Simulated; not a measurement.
# V2F4, PBE +U: a self-consistent calculation at fixed positions

Program: an electronic-structure code (development build), plane waves with its own PAW datasets. The cell is a known structure type with other elements put in, at an estimated volume. It was generated, and needn't be a real material.

## Input

Lengths are in Å, energies in eV and positions fractional. Keys for the starting density, mixing and convergence are left out.

```yaml
crystal:
  lattice:
    - [4.91062573, 0.0, 0.0]
    - [0.0, 4.91062573, 0.0]
    - [0.0, 0.0, 3.22800806]
  atoms:
    - { symbol: V, position: [0.0, 0.0, 0.0], spin: 3.0 }
    - { symbol: V, position: [0.5, 0.5, 0.5], spin: -3.0 }
    - { symbol: F, position: [0.304, 0.304, 0.0] }
    - { symbol: F, position: [0.696, 0.696, 0.0] }
    - { symbol: F, position: [0.804, 0.196, 0.5] }
    - { symbol: F, position: [0.196, 0.804, 0.5] }
kpoints:
  mp_grid: { grid: [4, 4, 6], shift: [0.0, 0.0, 0.0] }
magnetization:
  spin_polarized: true
scf:
  occupations: { method: fermi_dirac, width: 0.0149 }
hamiltonian:
  pseudopotentials: { kind: paw }
  xc: pbe
  hubbard:
    projectors: all-electron-ortho-atomic
    sites: [{ species: V, l: d, u_eff: 1.94 }]
basis:
  ecutwfc: 420
```

## Result

- Free energy: -9060.8771 eV per cell, -1510.1462 eV per atom (its zero depends on the PAW datasets)
- Energy extrapolated to zero smearing: -9060.8771 eV per cell
- Valence electrons: 54
- k-points at the start of the run: 28
- Spin: collinear
- Total spin moment of the cell: about 0.0 μB

Electrons near each atom are the smooth valence density's integral over a sphere (radii in Å: V 1.40, F 0.96). The spheres may overlap, only waves up to 11 Å⁻¹ are summed, and the values aren't ionic charges. The spin moments are the program's own, from other spheres that don't overlap.

| Atom | Electrons | Spin moment, μB |
|---|---|---|
| V 1 | 12.12 | 2.28 |
| V 2 | 12.12 | -2.28 |
| F 3 | 6.74 | -0.01 |
| F 4 | 6.74 | -0.01 |
| F 5 | 6.74 | 0.01 |
| F 6 | 6.74 | 0.01 |

Long-wave Fourier components of the smooth valence density, as its integral over the cell times exp(-iG·r), in electrons:

| h k l | d, Å | Re | Im |
|---|---|---|---|
| 1 1 0 | 3.472 | 20.8 | 0.00 |
| 1 -1 0 | 3.472 | 20.8 | 0.00 |
| 0 1 1 | 2.697 | 8.67 | 0.00 |
| 0 1 -1 | 2.697 | 8.67 | 0.00 |
| 1 0 1 | 2.697 | 8.67 | 0.00 |
| 1 0 -1 | 2.697 | 8.67 | 0.00 |
| 0 2 0 | 2.455 | -0.56 | 0.00 |
| 2 0 0 | 2.455 | -0.56 | 0.00 |
| 1 1 1 | 2.364 | -16.7 | 0.00 |
| 1 1 -1 | 2.364 | -16.7 | 0.00 |
| 1 -1 1 | 2.364 | 16.7 | 0.00 |
| 1 -1 -1 | 2.364 | 16.7 | 0.00 |
| 1 2 0 | 2.196 | 10.4 | 0.00 |
| 1 -2 0 | 2.196 | -10.4 | 0.00 |

This state isn't known to be the ground state.
